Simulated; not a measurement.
# TiF6Sc, r2SCAN: a self-consistent calculation at fixed positions

Program: an electronic-structure code (development build), plane waves with its own PAW datasets. The cell is a known structure type with other elements put in, then strained and with its atoms displaced. It was generated, and needn't be a real material.

## Input

Lengths are in Å, energies in eV and positions fractional. Keys for the starting density, mixing and convergence are left out.

```yaml
crystal:
  lattice:
    - [-0.019195, 4.054966, 4.247136]
    - [4.225142, -0.024751, 4.252693]
    - [4.273647, 4.109027, -0.073256]
  atoms:
    - { symbol: Ti, position: [0.509303, 0.501924, 0.488251], spin: 1.0 }
    - { symbol: F, position: [0.26251, 0.246822, 0.735898] }
    - { symbol: F, position: [0.770366, 0.75248, 0.227008] }
    - { symbol: F, position: [0.754034, 0.25979, 0.226096] }
    - { symbol: F, position: [0.240126, 0.753395, 0.76722] }
    - { symbol: F, position: [0.243717, 0.745914, 0.250876] }
    - { symbol: F, position: [0.764596, 0.239845, 0.759402] }
    - { symbol: Sc, position: [0.991132, 0.006839, 0.002128] }
kpoints:
  mp_grid: { grid: [4, 4, 4], shift: [0.0, 0.0, 0.0] }
magnetization:
  spin_polarized: true
  magnetic_field: -35.89
scf:
  occupations: { method: gaussian, width: 0.0343 }
hamiltonian:
  pseudopotentials: { kind: paw }
  xc: r2scan
total_charge: -1
basis:
  ecutwfc: 500
```

## Result

- Free energy: -9512.7846 eV per cell, -1189.0981 eV per atom (its zero depends on the PAW datasets)
- Energy extrapolated to zero smearing: -9512.7846 eV per cell
- Valence electrons: 66
- k-points at the start of the run: 36
- Spin: collinear
- Total spin moment of the cell: about -2.0 μB

Electrons near each atom are the smooth valence density's integral over a sphere (radii in Å: Ti 1.40, F 0.96, Sc 1.40). The spheres may overlap, only waves up to 11 Å⁻¹ are summed, and the values aren't ionic charges. The spin moments are the program's own, from other spheres that don't overlap.

| Atom | Electrons | Spin moment, μB |
|---|---|---|
| Ti 1 | 10.87 | -1.35 |
| F 2 | 6.74 | -0.01 |
| F 3 | 6.76 | 0.00 |
| F 4 | 6.76 | -0.01 |
| F 5 | 6.75 | -0.01 |
| F 6 | 6.78 | -0.01 |
| F 7 | 6.79 | 0.00 |
| Sc 8 | 10.02 | -0.04 |

Long-wave Fourier components of the smooth valence density, as its integral over the cell times exp(-iG·r), in electrons:

| h k l | d, Å | Re | Im |
|---|---|---|---|
| 0 0 1 | 4.929 | 1.25 | -0.71 |
| 0 1 0 | 4.856 | -1.02 | -0.19 |
| 1 0 0 | 4.844 | 0.57 | 0.90 |
| 1 1 1 | 4.818 | 0.83 | -0.05 |
| 1 1 0 | 4.286 | 29.4 | 0.71 |
| 0 1 1 | 4.258 | 29.3 | 2.06 |
| 1 0 1 | 4.094 | 29.0 | 1.85 |
| 1 0 -1 | 3.045 | 2.79 | 2.01 |
| 1 2 1 | 2.997 | 2.48 | 0.30 |
| 0 1 -1 | 2.988 | 2.43 | -1.09 |
| 1 1 2 | 2.961 | 2.49 | 2.23 |
| 1 -1 0 | 2.941 | 2.41 | -0.76 |
| 2 1 1 | 2.933 | 2.46 | 1.53 |
| 1 1 -1 | 2.598 | 0.04 | 1.18 |

This state isn't known to be the ground state.
